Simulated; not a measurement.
# Ba2CaPdO6, a composed functional: a self-consistent calculation at fixed positions

Program: an electronic-structure code (development build), plane waves with its own PAW datasets. The cell is a known structure type with other elements put in, then strained and with its atoms displaced. It was generated, and needn't be a real material.

## Input

Lengths are in Å, energies in eV and positions fractional. Keys for the starting density, mixing and convergence are left out.

```yaml
crystal:
  lattice:
    - [-0.010132, 4.344416, 4.31556]
    - [4.237844, 0.025853, 4.279575]
    - [4.262953, 4.33354, 0.000744]
  atoms:
    - { symbol: Ba, position: [0.257627, 0.245618, 0.256331] }
    - { symbol: Ba, position: [0.756131, 0.766998, 0.760035] }
    - { symbol: Ca, position: [0.522565, 0.486508, 0.512098] }
    - { symbol: Pd, position: [0.989583, 0.986785, 0.997905] }
    - { symbol: O, position: [0.778364, 0.254023, 0.186891] }
    - { symbol: O, position: [0.235765, 0.758646, 0.257772] }
    - { symbol: O, position: [0.252225, 0.743578, 0.798493] }
    - { symbol: O, position: [0.771428, 0.215426, 0.785164] }
    - { symbol: O, position: [0.240493, 0.225591, 0.782974] }
    - { symbol: O, position: [0.788355, 0.775555, 0.216538] }
kpoints:
  mp_grid: { grid: [4, 4, 4], shift: [0.5, 0.0, 0.5] }
magnetization:
  spin_polarized: false
scf:
  occupations: { method: fermi_dirac }
  lower_state_search: "off"
hamiltonian:
  pseudopotentials: { kind: paw }
  xc: { exchange: r2scan, correlation: pbe }
total_charge: 1
basis:
  ecutwfc: 500
```

## Result

- Free energy: -24156.9743 eV per cell, -2415.6974 eV per atom (its zero depends on the PAW datasets)
- Energy extrapolated to zero smearing: -24156.7421 eV per cell
- Valence electrons: 83
- k-points at the start of the run: 32
- Spin: not polarised

Electrons near each atom are the smooth valence density's integral over a sphere (radii in Å: Ba 1.40, Ca 1.40, Pd 1.40, O 0.95). The spheres may overlap, only waves up to 11 Å⁻¹ are summed, and the values aren't ionic charges.

| Atom | Electrons |
|---|---|
| Ba 1 | 7.27 |
| Ba 2 | 7.28 |
| Ca 3 | 8.56 |
| Pd 4 | 18.21 |
| O 5 | 5.56 |
| O 6 | 5.49 |
| O 7 | 5.60 |
| O 8 | 5.65 |
| O 9 | 5.51 |
| O 10 | 5.69 |

Long-wave Fourier components of the smooth valence density, as its integral over the cell times exp(-iG·r), in electrons:

| h k l | d, Å | Re | Im |
|---|---|---|---|
| 1 0 0 | 4.979 | 10.9 | 1.72 |
| 1 1 1 | 4.963 | 10.4 | 3.17 |
| 0 0 1 | 4.962 | 14.3 | 0.84 |
| 0 1 0 | 4.923 | 10.7 | 0.63 |
| 1 0 1 | 4.326 | 20.1 | 0.81 |
| 1 1 0 | 4.297 | 20.8 | 3.24 |
| 0 1 1 | 4.255 | 21.0 | 1.27 |
| 2 1 1 | 3.062 | 14.9 | 1.04 |
| 1 1 2 | 3.039 | 16.2 | 0.57 |
| 1 0 -1 | 3.036 | 16.4 | 3.27 |
| 0 1 -1 | 3.036 | 15.1 | -0.40 |
| 1 -1 0 | 3.028 | 15.1 | -0.43 |
| 1 2 1 | 3.011 | 14.8 | 2.52 |
| 2 1 2 | 2.610 | 7.59 | 4.06 |

This state isn't known to be the ground state.
